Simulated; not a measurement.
# Hg4Se4, PBEsol: a self-consistent calculation at fixed positions

Program: an electronic-structure code (development build), plane waves with its own PAW datasets. The cell is strained, with displaced atoms. It was generated, and needn't be a real material.

## Input

Lengths are in Å, energies in eV and positions fractional. Keys for the starting density, mixing and convergence are left out.

```yaml
crystal:
  lattice:
    - [-3.077475, -0.004742, 3.074847]
    - [3.073182, -6.148279, 3.080039]
    - [3.086567, 6.15218, 3.074454]
  atoms:
    - { symbol: Hg, position: [0.994734, 0.968381, 0.00266] }
    - { symbol: Hg, position: [0.943599, 0.522193, 0.54688] }
    - { symbol: Hg, position: [0.52381, 0.990367, 0.517577] }
    - { symbol: Hg, position: [0.553401, 0.479464, 0.994721] }
    - { symbol: Se, position: [0.00784, 0.131869, 0.375775] }
    - { symbol: Se, position: [0.977825, 0.620701, 0.936462] }
    - { symbol: Se, position: [0.45288, 0.092658, 0.856891] }
    - { symbol: Se, position: [0.468277, 0.532089, 0.380454] }
kpoints:
  mp_grid: { grid: [4, 3, 3], shift: [0.0, 0.0, 0.0] }
magnetization:
  spin_polarized: false
scf:
  occupations: { method: tetrahedron }
  lower_state_search: "off"
hamiltonian:
  pseudopotentials: { kind: paw }
  xc: pbesol
basis:
  ecutwfc: 420
```

## Result

- Free energy: -76368.8021 eV per cell, -9546.1003 eV per atom (its zero depends on the PAW datasets)
- Valence electrons: 144
- k-points at the start of the run: 19
- Spin: not polarised

Electrons near each atom are the smooth valence density's integral over a sphere (radii in Å: Hg 1.40, Se 1.40). The spheres may overlap, only waves up to 11 Å⁻¹ are summed, and the values aren't ionic charges.

| Atom | Electrons |
|---|---|
| Hg 1 | 18.63 |
| Hg 2 | 18.62 |
| Hg 3 | 18.55 |
| Hg 4 | 18.69 |
| Se 5 | 14.90 |
| Se 6 | 15.28 |
| Se 7 | 15.04 |
| Se 8 | 15.01 |

Long-wave Fourier components of the smooth valence density, as its integral over the cell times exp(-iG·r), in electrons:

| h k l | d, Å | Re | Im |
|---|---|---|---|
| 0 0 1 | 7.110 | 2.27 | 4.32 |
| 0 1 0 | 7.104 | -2.87 | -1.05 |
| 0 1 -1 | 6.150 | 4.15 | 3.29 |
| 0 1 1 | 4.354 | -3.19 | 10.6 |
| 1 0 0 | 4.350 | 0.74 | 8.24 |
| 1 0 -1 | 3.714 | 7.84 | 3.03 |
| 1 1 0 | 3.711 | -1.94 | -0.33 |
| 0 1 -2 | 3.711 | -15.8 | 7.72 |
| 1 -1 0 | 3.709 | 4.87 | -18.3 |
| 0 2 -1 | 3.708 | -6.74 | 2.28 |
| 1 0 1 | 3.708 | 4.25 | -3.31 |
| 1 1 -1 | 3.555 | 35.2 | 48.8 |
| 0 0 2 | 3.555 | 60.1 | 33.8 |
| 0 2 0 | 3.552 | 69.4 | -32.7 |

This state isn't known to be the ground state.
